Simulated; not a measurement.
# Ir8Nd4, r2SCAN: a self-consistent calculation at fixed positions

Program: an electronic-structure code (development build), plane waves with its own PAW datasets. The cell is a slab in vacuum. It was generated, and needn't be a real material.

## Input

Lengths are in Å, energies in eV and positions fractional. Keys for the starting density, mixing and convergence are left out.

```yaml
crystal:
  lattice:
    - [5.527225, 0.0, 0.0]
    - [2.861873, -4.616232, 0.0]
    - [0.0, 0.0, 25.65714595]
  atoms:
    - { symbol: Ir, position: [0.740661, 0.779176, 0.39870478] }
    - { symbol: Ir, position: [0.053696, 0.085399, 0.57758017] }
    - { symbol: Ir, position: [0.777984, 0.214764, 0.39732673] }
    - { symbol: Ir, position: [0.058465, 0.584064, 0.57300848] }
    - { symbol: Ir, position: [0.940833, 0.920311, 0.4817371] }
    - { symbol: Ir, position: [0.216809, 0.279386, 0.66870828] }
    - { symbol: Ir, position: [0.23559, 0.804918, 0.3918145] }
    - { symbol: Ir, position: [0.598519, 0.085361, 0.57313943] }
    - { symbol: Nd, position: [0.243834, 0.236616, 0.46398259] }
    - { symbol: Nd, position: [0.570512, 0.560944, 0.63596693] }
    - { symbol: Nd, position: [0.269911, 0.271608, 0.33129172] }
    - { symbol: Nd, position: [0.610499, 0.58703, 0.50464025] }
kpoints:
  mp_grid: { grid: [4, 4, 1], shift: [0.5, 0.0, 0.0] }
magnetization:
  spin_polarized: false
scf:
  occupations: { method: gaussian, width: 0.1 }
hamiltonian:
  pseudopotentials: { kind: paw }
  xc: r2scan
efield:
  axis: 3
  dipole_correction: true
basis:
  ecutwfc: 500
```

## Result

- Free energy: -124959.5425 eV per cell, -10413.2952 eV per atom (its zero depends on the PAW datasets)
- Energy extrapolated to zero smearing: -124959.3758 eV per cell
- Valence electrons: 192
- k-points at the start of the run: 8
- Spin: not polarised

Electrons near each atom are the smooth valence density's integral over a sphere (radii in Å: Ir 1.40, Nd 1.40). The spheres may overlap, only waves up to 11 Å⁻¹ are summed, and the values aren't ionic charges.

| Atom | Electrons |
|---|---|
| Ir 1 | 16.02 |
| Ir 2 | 15.98 |
| Ir 3 | 16.20 |
| Ir 4 | 15.97 |
| Ir 5 | 16.06 |
| Ir 6 | 15.70 |
| Ir 7 | 16.09 |
| Ir 8 | 15.99 |
| Nd 9 | 11.61 |
| Nd 10 | 11.49 |
| Nd 11 | 11.50 |
| Nd 12 | 11.58 |

Long-wave Fourier components of the smooth valence density, as the integral over the cell of the density times exp(-iG·r), in electrons:

| h k l | d, Å | Re | Im |
|---|---|---|---|
| 0 0 1 | 25.657 | -154 | 0.55 |
| 0 0 2 | 12.829 | 66.2 | 0.86 |
| 0 0 3 | 8.552 | 12.0 | -2.55 |
| 0 0 4 | 6.414 | -43.9 | 0.21 |
| 0 0 5 | 5.131 | 35.5 | 7.65 |
| 1 1 0 | 4.787 | -6.35 | 6.21 |
| 1 1 1 | 4.705 | 2.13 | -14.6 |
| 1 1 -1 | 4.705 | -3.60 | 1.23 |
| 1 0 0 | 4.698 | 15.4 | -5.41 |
| 1 0 1 | 4.621 | -8.66 | -2.65 |
| 1 0 -1 | 4.621 | -21.7 | -3.08 |
| 0 1 0 | 4.616 | 13.0 | -11.5 |
| 0 1 1 | 4.543 | -4.21 | -7.17 |
| 0 1 -1 | 4.543 | -24.4 | 13.0 |

This state isn't known to be the ground state. Spin polarisation was switched off, and a magnetic state may lie much lower.
